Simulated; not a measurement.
# Bi2PrBrO4, PBE: a self-consistent calculation at fixed positions

Program: an electronic-structure code (development build), plane waves with its own PAW datasets. The cell is disordered. It was generated, and needn't be a real material.

## Input

Lengths are in Å, energies in eV and positions fractional. Keys for the starting density, mixing and convergence are left out.

```yaml
crystal:
  lattice:
    - [4.934224, -0.330364, -0.34648]
    - [0.288313, 4.916838, 0.378436]
    - [-0.737426, 0.423545, 6.234368]
  atoms:
    - { symbol: Bi, position: [0.33321, 0.653992, 0.250605] }
    - { symbol: Bi, position: [0.685554, 0.063074, 0.026662] }
    - { symbol: Pr, position: [0.866981, 0.659434, 0.678768] }
    - { symbol: Br, position: [0.126178, 0.129546, 0.375517] }
    - { symbol: O, position: [0.646682, 0.196742, 0.390604] }
    - { symbol: O, position: [0.402136, 0.487203, 0.910107] }
    - { symbol: O, position: [0.179365, 0.130005, 0.010629] }
    - { symbol: O, position: [0.292225, 0.206324, 0.72666] }
kpoints:
  mp_grid: { grid: [4, 4, 3], shift: [0.0, 0.5, 0.5] }
magnetization:
  spin_polarized: false
scf:
  occupations: { method: fermi_dirac }
  lower_state_search: "off"
hamiltonian:
  pseudopotentials: { kind: paw }
  xc: pbe
basis:
  ecutwfc: 420
```

## Result

- Free energy: -36770.5441 eV per cell, -4596.3180 eV per atom (its zero depends on the PAW datasets)
- Energy extrapolated to zero smearing: -36770.2224 eV per cell
- Valence electrons: 74
- k-points at the start of the run: 24
- Spin: not polarised

Electrons near each atom are the smooth valence density's integral over a sphere (radii in Å: Bi 1.40, Pr 1.40, Br 1.40, O 0.95). The spheres may overlap, only waves up to 11 Å⁻¹ are summed, and the values aren't ionic charges.

| Atom | Electrons |
|---|---|
| Bi 1 | 12.74 |
| Bi 2 | 12.68 |
| Pr 3 | 10.25 |
| Br 4 | 6.14 |
| O 5 | 5.43 |
| O 6 | 5.43 |
| O 7 | 5.45 |
| O 8 | 5.39 |

Long-wave Fourier components of the smooth valence density, as its integral over the cell times exp(-iG·r), in electrons:

| h k l | d, Å | Re | Im |
|---|---|---|---|
| 0 0 1 | 6.120 | 9.01 | -4.81 |
| 0 1 0 | 4.894 | 4.12 | -5.70 |
| 1 0 0 | 4.866 | -7.54 | -5.15 |
| 1 0 -1 | 4.220 | -1.12 | -7.40 |
| 0 1 1 | 4.104 | 8.07 | -8.39 |
| 0 1 -1 | 3.591 | 4.41 | 0.16 |
| 1 0 1 | 3.498 | -10.4 | 4.62 |
| 1 1 0 | 3.473 | 2.12 | 9.85 |
| 1 -1 0 | 3.429 | 3.11 | 5.08 |
| 1 -1 -1 | 3.335 | -13.0 | -1.99 |
| 1 1 -1 | 3.072 | 2.80 | 22.0 |
| 0 0 2 | 3.060 | -1.06 | 2.45 |
| 1 1 1 | 2.970 | 2.13 | -11.9 |
| 1 0 -2 | 2.846 | -4.57 | 15.9 |

This state isn't known to be the ground state.
